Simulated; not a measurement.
# H3CaNi, r2SCAN: a self-consistent calculation at fixed positions

Program: an electronic-structure code (development build), plane waves with its own PAW datasets. The cell is strained, with displaced atoms. It was generated, and needn't be a real material.

## Input

Lengths are in Å, energies in eV and positions fractional. Keys for the starting density, mixing and convergence are left out.

```yaml
crystal:
  lattice:
    - [3.485339, 0.024094, 0.022314]
    - [0.024094, 3.517818, -0.079288]
    - [0.022314, -0.079288, 3.559365]
  atoms:
    - { symbol: H, position: [0.500515, 0.993052, 0.001367] }
    - { symbol: H, position: [0.997259, 0.507355, 0.016931] }
    - { symbol: H, position: [0.997893, 0.99391, 0.493494] }
    - { symbol: Ca, position: [0.49547, 0.508677, 0.510211] }
    - { symbol: Ni, position: [0.991238, 0.011142, 0.000783] }
kpoints:
  mp_grid: { grid: [5, 5, 5], shift: [0.0, 0.0, 0.0] }
magnetization:
  spin_polarized: false
scf:
  occupations: { method: fermi_dirac }
  lower_state_search: "off"
hamiltonian:
  pseudopotentials: { kind: paw }
  xc: r2scan
basis:
  ecutwfc: 500
```

## Result

- Free energy: -7717.2574 eV per cell, -1543.4515 eV per atom (its zero depends on the PAW datasets)
- Energy extrapolated to zero smearing: -7717.2288 eV per cell
- Valence electrons: 31
- k-points at the start of the run: 63
- Spin: not polarised

Electrons near each atom are the smooth valence density's integral over a sphere (radii in Å: H 0.66, Ca 1.40, Ni 1.38). The spheres may overlap, only waves up to 11 Å⁻¹ are summed, and the values aren't ionic charges.

| Atom | Electrons |
|---|---|
| H 1 | 0.70 |
| H 2 | 0.69 |
| H 3 | 0.69 |
| Ca 4 | 8.53 |
| Ni 5 | 17.99 |

Long-wave Fourier components of the smooth valence density, as its integral over the cell times exp(-iG·r), in electrons:

| h k l | d, Å | Re | Im |
|---|---|---|---|
| 0 0 1 | 3.556 | 9.09 | 0.22 |
| 0 1 0 | 3.515 | 9.04 | -0.58 |
| 1 0 0 | 3.485 | 9.04 | 0.66 |
| 0 1 -1 | 2.558 | 16.7 | -0.78 |
| 1 0 1 | 2.506 | 16.5 | 0.38 |
| 1 1 0 | 2.493 | 16.4 | -0.28 |
| 1 0 -1 | 2.473 | 16.3 | 1.26 |
| 1 -1 0 | 2.457 | 16.2 | 1.89 |
| 0 1 1 | 2.446 | 16.1 | -1.40 |
| 1 1 -1 | 2.063 | 5.56 | -0.31 |
| 1 -1 1 | 2.061 | 5.48 | 1.26 |
| 1 1 1 | 2.020 | 5.55 | 0.12 |
| 1 -1 -1 | 1.984 | 5.47 | 0.81 |
| 0 0 2 | 1.778 | 13.4 | -0.52 |

This state isn't known to be the ground state.
